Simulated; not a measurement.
# Os2I2F2, PBE: a self-consistent calculation at fixed positions

Program: an electronic-structure code (development build), plane waves with its own PAW datasets. The cell is a known structure type with other elements put in, then strained and with its atoms displaced. It was generated, and needn't be a real material.

## Input

Lengths are in Å, energies in eV and positions fractional. Keys for the starting density, mixing and convergence are left out.

```yaml
crystal:
  lattice:
    - [4.029134, -0.006123, -0.043287]
    - [-0.006123, 4.124958, -0.016755]
    - [-0.0786, -0.030423, 7.399674]
  atoms:
    - { symbol: Os, position: [0.97973, 0.463441, 0.206758] }
    - { symbol: Os, position: [0.482938, 0.996854, 0.802534] }
    - { symbol: I, position: [0.979434, 0.545286, 0.647597] }
    - { symbol: I, position: [0.527062, 0.996151, 0.372124] }
    - { symbol: F, position: [0.515365, 0.510631, 0.00194] }
    - { symbol: F, position: [0.994363, 0.975756, 0.005342] }
kpoints:
  mp_grid: { grid: [5, 5, 3], shift: [0.0, 0.0, 0.5] }
magnetization:
  spin_polarized: false
scf:
  occupations: { method: fermi_dirac }
  lower_state_search: "off"
hamiltonian:
  pseudopotentials: { kind: paw }
  xc: pbe
basis:
  ecutwfc: 420
```

## Result

- Free energy: -39400.5011 eV per cell, -6566.7502 eV per atom (its zero depends on the PAW datasets)
- Energy extrapolated to zero smearing: -39400.3487 eV per cell
- Valence electrons: 80
- k-points at the start of the run: 38
- Spin: not polarised

Electrons near each atom are the smooth valence density's integral over a sphere (radii in Å: Os 1.40, I 1.40, F 0.96). The spheres may overlap, only waves up to 11 Å⁻¹ are summed, and the values aren't ionic charges.

| Atom | Electrons |
|---|---|
| Os 1 | 14.18 |
| Os 2 | 14.19 |
| I 3 | 14.95 |
| I 4 | 14.94 |
| F 5 | 6.59 |
| F 6 | 6.59 |

Long-wave Fourier components of the smooth valence density, as its integral over the cell times exp(-iG·r), in electrons:

| h k l | d, Å | Re | Im |
|---|---|---|---|
| 0 0 1 | 7.398 | 2.13 | 0.67 |
| 0 1 0 | 4.125 | 0.75 | 2.74 |
| 1 0 0 | 4.028 | 0.08 | 4.70 |
| 0 0 2 | 3.699 | -9.81 | 0.96 |
| 0 1 -1 | 3.615 | 4.16 | -4.11 |
| 0 1 1 | 3.590 | -5.67 | 1.29 |
| 1 0 -1 | 3.570 | -2.17 | 1.41 |
| 1 0 1 | 3.507 | 3.02 | -4.26 |
| 1 -1 0 | 2.886 | -25.0 | -2.67 |
| 1 1 0 | 2.877 | -25.3 | -1.14 |
| 0 1 -2 | 2.765 | 1.18 | -24.9 |
| 1 0 -2 | 2.754 | -3.39 | 27.4 |
| 0 1 2 | 2.743 | 3.70 | 28.4 |
| 1 1 -1 | 2.701 | 19.1 | -1.44 |

This state isn't known to be the ground state.
